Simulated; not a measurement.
# Ti2As2Te2, r2SCAN: a self-consistent calculation at fixed positions

Program: an electronic-structure code (development build), plane waves with its own PAW datasets. The cell is strained, with displaced atoms. It was generated, and needn't be a real material.

## Input

Lengths are in Å, energies in eV and positions fractional. Keys for the starting density, mixing and convergence are left out.

```yaml
crystal:
  lattice:
    - [0.112489, 5.279221, 0.023726]
    - [3.496275, 0.07657, 0.030348]
    - [1.750047, 2.648981, -6.350538]
  atoms:
    - { symbol: Ti, position: [0.140136, 0.642942, 0.761641] }
    - { symbol: Ti, position: [0.879076, 0.354108, 0.238083] }
    - { symbol: As, position: [0.268733, 0.009883, 0.028025] }
    - { symbol: As, position: [0.746081, 0.008143, 0.021664] }
    - { symbol: Te, position: [0.317567, 0.239354, 0.405245] }
    - { symbol: Te, position: [0.752972, 0.704476, 0.55694] }
kpoints:
  mp_grid: { grid: [4, 5, 3], shift: [0.0, 0.0, 0.0] }
magnetization:
  spin_polarized: false
scf:
  occupations: { method: gaussian, width: 0.0138 }
  lower_state_search: "off"
hamiltonian:
  pseudopotentials: { kind: paw }
  xc: r2scan
basis:
  ecutwfc: 500
```

## Result

- Free energy: -28731.1503 eV per cell, -4788.5250 eV per atom (its zero depends on the PAW datasets)
- Energy extrapolated to zero smearing: -28731.1503 eV per cell
- Valence electrons: 86
- k-points at the start of the run: 31
- Spin: not polarised

Electrons near each atom are the smooth valence density's integral over a sphere (radii in Å: Ti 1.40, As 1.40, Te 1.40). The spheres may overlap, only waves up to 11 Å⁻¹ are summed, and the values aren't ionic charges.

| Atom | Electrons |
|---|---|
| Ti 1 | 10.77 |
| Ti 2 | 11.19 |
| As 3 | 14.22 |
| As 4 | 14.28 |
| Te 5 | 14.25 |
| Te 6 | 14.29 |

Long-wave Fourier components of the smooth valence density, as its integral over the cell times exp(-iG·r), in electrons:

| h k l | d, Å | Re | Im |
|---|---|---|---|
| 0 0 1 | 6.377 | 3.69 | -7.15 |
| 1 0 0 | 4.889 | 6.39 | 0.48 |
| 1 0 1 | 4.860 | 5.97 | 0.20 |
| 0 1 0 | 3.384 | 9.60 | -1.76 |
| 0 1 1 | 3.355 | 0.82 | -6.79 |
| 1 0 -1 | 3.324 | 0.39 | -3.69 |
| 1 0 2 | 3.296 | 2.82 | 1.49 |
| 0 0 2 | 3.188 | 16.0 | -3.76 |
| 1 1 1 | 2.972 | 2.46 | 2.49 |
| 1 -1 0 | 2.857 | 1.43 | -5.98 |
| 0 1 -1 | 2.722 | 38.1 | 2.41 |
| 1 1 0 | 2.714 | -15.5 | 0.69 |
| 0 1 2 | 2.677 | 35.2 | -1.48 |
| 1 1 2 | 2.674 | -19.2 | -1.51 |

This state isn't known to be the ground state.
